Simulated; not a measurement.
# Cr5Nd, r2SCAN +U with spin-orbit coupling: a self-consistent calculation at fixed positions

Program: an electronic-structure code (development build), plane waves with its own PAW datasets. The cell is a known structure type with other elements put in, at an estimated volume. It was generated, and needn't be a real material.

## Input

Lengths are in Å, energies in eV and positions fractional. Keys for the starting density, mixing and convergence are left out.

```yaml
crystal:
  lattice:
    - [5.113728, 0.0, 0.0]
    - [-2.556864, 4.428623, 0.0]
    - [0.0, 0.0, 4.154904]
  atoms:
    - { symbol: Cr, position: [0.3333, 0.6667, 0.0], spin: 3, spin_axis: [0.0, 0.0, 1.0] }
    - { symbol: Cr, position: [0.6666, 0.3333, 0.0], spin: 3, spin_axis: [0.0, 0.0, 1.0] }
    - { symbol: Cr, position: [0.5, 0.0, 0.5], spin: 3, spin_axis: [0.0, 0.0, 1.0] }
    - { symbol: Cr, position: [0.5, 0.5, 0.5], spin: 3, spin_axis: [0.0, 0.0, 1.0] }
    - { symbol: Cr, position: [0.0, 0.5, 0.5], spin: 3, spin_axis: [0.0, 0.0, 1.0] }
    - { symbol: Nd, position: [0.0, 0.0, 0.0], spin: 3, spin_axis: [0.0, 0.0, 1.0] }
kpoints:
  mp_grid: { grid: [4, 4, 4], shift: [0.0, 0.0, 0.5] }
magnetization:
  noncollinear: true
  spin_orbit: true
scf:
  occupations: { method: fermi_dirac }
hamiltonian:
  pseudopotentials: { kind: paw_fr }
  xc: r2scan
  hubbard:
    projectors: all-electron-ortho-atomic
    sites:
      - { species: Cr, l: d, u_eff: 4.89 }
      - { species: Nd, l: f, u_eff: 6.52 }
basis:
  ecutwfc: 500
```

## Result

- Free energy: -24223.6404 eV per cell, -4037.2734 eV per atom (its zero depends on the PAW datasets)
- Energy extrapolated to zero smearing: -24223.6109 eV per cell
- Valence electrons: 84
- k-points at the start of the run: 20
- Spin: spinor wavefunctions
- Total spin moment of the cell: about (0.0, 0.0, 1.4) μB

Electrons near each atom are the smooth valence density's integral over a sphere (radii in Å: Cr 1.40, Nd 1.40). The spheres may overlap, only waves up to 11 Å⁻¹ are summed, and the values aren't ionic charges. The spin moments are the program's own, under a smooth weight round each atom that overlaps its neighbours', so an atom can show some of a neighbour's spin and they needn't add up to the total.

| Atom | Electrons | Spin moment (x, y, z), μB |
|---|---|---|
| Cr 1 | 13.67 | 0.00, 0.00, -3.53 |
| Cr 2 | 13.67 | 0.00, 0.00, -3.53 |
| Cr 3 | 13.65 | 0.00, 0.00, 3.77 |
| Cr 4 | 13.65 | 0.00, 0.00, 3.77 |
| Cr 5 | 13.65 | 0.00, 0.00, 3.77 |
| Nd 6 | 11.66 | 0.00, 0.00, -2.98 |

Eigenvalues of the Hubbard occupation matrices (spin and orbital together):

- Cr 1 3d: 0.05 0.05 0.07 0.08 0.08 0.93 0.94 0.94 0.94 0.94
- Cr 2 3d: 0.05 0.05 0.07 0.08 0.08 0.93 0.94 0.94 0.94 0.94
- Cr 3 3d: 0.04 0.04 0.04 0.06 0.08 0.92 0.93 0.94 0.97 0.97
- Cr 4 3d: 0.04 0.04 0.04 0.06 0.08 0.92 0.93 0.94 0.97 0.97
- Cr 5 3d: 0.04 0.04 0.04 0.06 0.08 0.92 0.93 0.94 0.97 0.97
- Nd 6 4f: 0.00 0.00 0.00 0.00 0.00 0.00 0.00 0.00 0.00 0.00 0.01 1.00 1.00 1.00

Long-wave Fourier components of the smooth valence density, as its integral over the cell times exp(-iG·r), in electrons:

| h k l | d, Å | Re | Im |
|---|---|---|---|
| 0 1 0 | 4.429 | -13.5 | 0.00 |
| 1 0 0 | 4.429 | -13.5 | 0.00 |
| 1 -1 0 | 4.429 | -13.5 | 0.00 |
| 0 0 1 | 4.155 | -2.06 | 0.00 |
| 0 1 1 | 3.030 | 6.56 | 0.00 |
| 0 1 -1 | 3.030 | 6.56 | 0.00 |
| 1 0 1 | 3.030 | 6.55 | 0.00 |
| 1 0 -1 | 3.030 | 6.55 | 0.00 |
| 1 -1 1 | 3.030 | 6.55 | 0.00 |
| 1 -1 -1 | 3.030 | 6.55 | 0.00 |
| 1 1 0 | 2.557 | 13.5 | 0.01 |
| 1 -2 0 | 2.557 | 13.5 | 0.01 |
| 2 -1 0 | 2.557 | 13.5 | 0.01 |
| 0 2 0 | 2.214 | 18.9 | 0.00 |

This state isn't known to be the ground state. An open f shell has many self-consistent states, and a run often ends in a higher one.
